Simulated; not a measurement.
# Mg2Cu4Te2S8, PBE: a self-consistent calculation at fixed positions

Program: an electronic-structure code (development build), plane waves with its own PAW datasets. The cell is a known structure type with other elements put in, then strained and with its atoms displaced. It was generated, and needn't be a real material.

## Input

Lengths are in Å, energies in eV and positions fractional. Keys for the starting density, mixing and convergence are left out.

```yaml
crystal:
  lattice:
    - [8.050362, 0.012206, 0.077708]
    - [0.010411, 6.933055, 0.102049]
    - [0.063333, 0.097506, 6.503245]
  atoms:
    - { symbol: Mg, position: [0.001675, 0.666654, 0.511452] }
    - { symbol: Mg, position: [0.506264, 0.359584, 0.993489] }
    - { symbol: Cu, position: [0.246694, 0.176458, 0.490345] }
    - { symbol: Cu, position: [0.239615, 0.821081, 0.005534] }
    - { symbol: Cu, position: [0.745677, 0.171788, 0.487033] }
    - { symbol: Cu, position: [0.748719, 0.824692, 0.992109] }
    - { symbol: Te, position: [0.008858, 0.300043, 0.005569] }
    - { symbol: Te, position: [0.499622, 0.675393, 0.515388] }
    - { symbol: S, position: [0.246023, 0.151633, 0.126719] }
    - { symbol: S, position: [0.268185, 0.828876, 0.621021] }
    - { symbol: S, position: [0.753242, 0.155876, 0.119696] }
    - { symbol: S, position: [0.724466, 0.826491, 0.665499] }
    - { symbol: S, position: [0.988136, 0.297085, 0.63639] }
    - { symbol: S, position: [0.496658, 0.685386, 0.135718] }
    - { symbol: S, position: [4.0e-05, 0.650769, 0.135014] }
    - { symbol: S, position: [0.499948, 0.351667, 0.600428] }
kpoints:
  mp_grid: { grid: [3, 3, 3], shift: [0.0, 0.5, 0.5] }
magnetization:
  spin_polarized: false
scf:
  occupations: { method: fermi_dirac }
  lower_state_search: "off"
hamiltonian:
  pseudopotentials: { kind: paw }
  xc: pbe
basis:
  ecutwfc: 420
```

## Result

- Free energy: -51526.7582 eV per cell, -3220.4224 eV per atom (its zero depends on the PAW datasets)
- Energy extrapolated to zero smearing: -51526.7359 eV per cell
- Valence electrons: 176
- k-points at the start of the run: 14
- Spin: not polarised

Electrons near each atom are the smooth valence density's integral over a sphere (radii in Å: Mg 1.40, Cu 1.40, Te 1.40, S 1.32). The spheres may overlap, only waves up to 11 Å⁻¹ are summed, and the values aren't ionic charges.

| Atom | Electrons |
|---|---|
| Mg 1 | 8.82 |
| Mg 2 | 8.87 |
| Cu 3 | 18.32 |
| Cu 4 | 18.37 |
| Cu 5 | 18.34 |
| Cu 6 | 18.57 |
| Te 7 | 14.20 |
| Te 8 | 14.36 |
| S 9 | 5.47 |
| S 10 | 5.50 |
| S 11 | 5.42 |
| S 12 | 5.54 |
| S 13 | 5.40 |
| S 14 | 5.42 |
| S 15 | 5.35 |
| S 16 | 5.48 |

Long-wave Fourier components of the smooth valence density, as its integral over the cell times exp(-iG·r), in electrons:

| h k l | d, Å | Re | Im |
|---|---|---|---|
| 1 0 0 | 8.049 | -0.32 | -0.26 |
| 0 1 0 | 6.931 | 12.4 | 0.91 |
| 0 0 1 | 6.500 | 0.49 | -0.51 |
| 1 1 0 | 5.259 | 3.46 | -10.7 |
| 1 -1 0 | 5.245 | 3.32 | 12.0 |
| 1 0 1 | 5.106 | 8.82 | -1.20 |
| 1 0 -1 | 5.010 | 13.4 | 2.45 |
| 0 1 1 | 4.813 | -2.91 | 23.2 |
| 0 1 -1 | 4.673 | 5.22 | 26.0 |
| 1 1 1 | 4.160 | -0.87 | -0.93 |
| 1 -1 -1 | 4.102 | 2.20 | -2.07 |
| 1 -1 1 | 4.062 | -1.67 | 3.96 |
| 2 0 0 | 4.025 | -26.0 | -5.58 |
| 1 1 -1 | 4.020 | -1.73 | 0.60 |

This state isn't known to be the ground state.
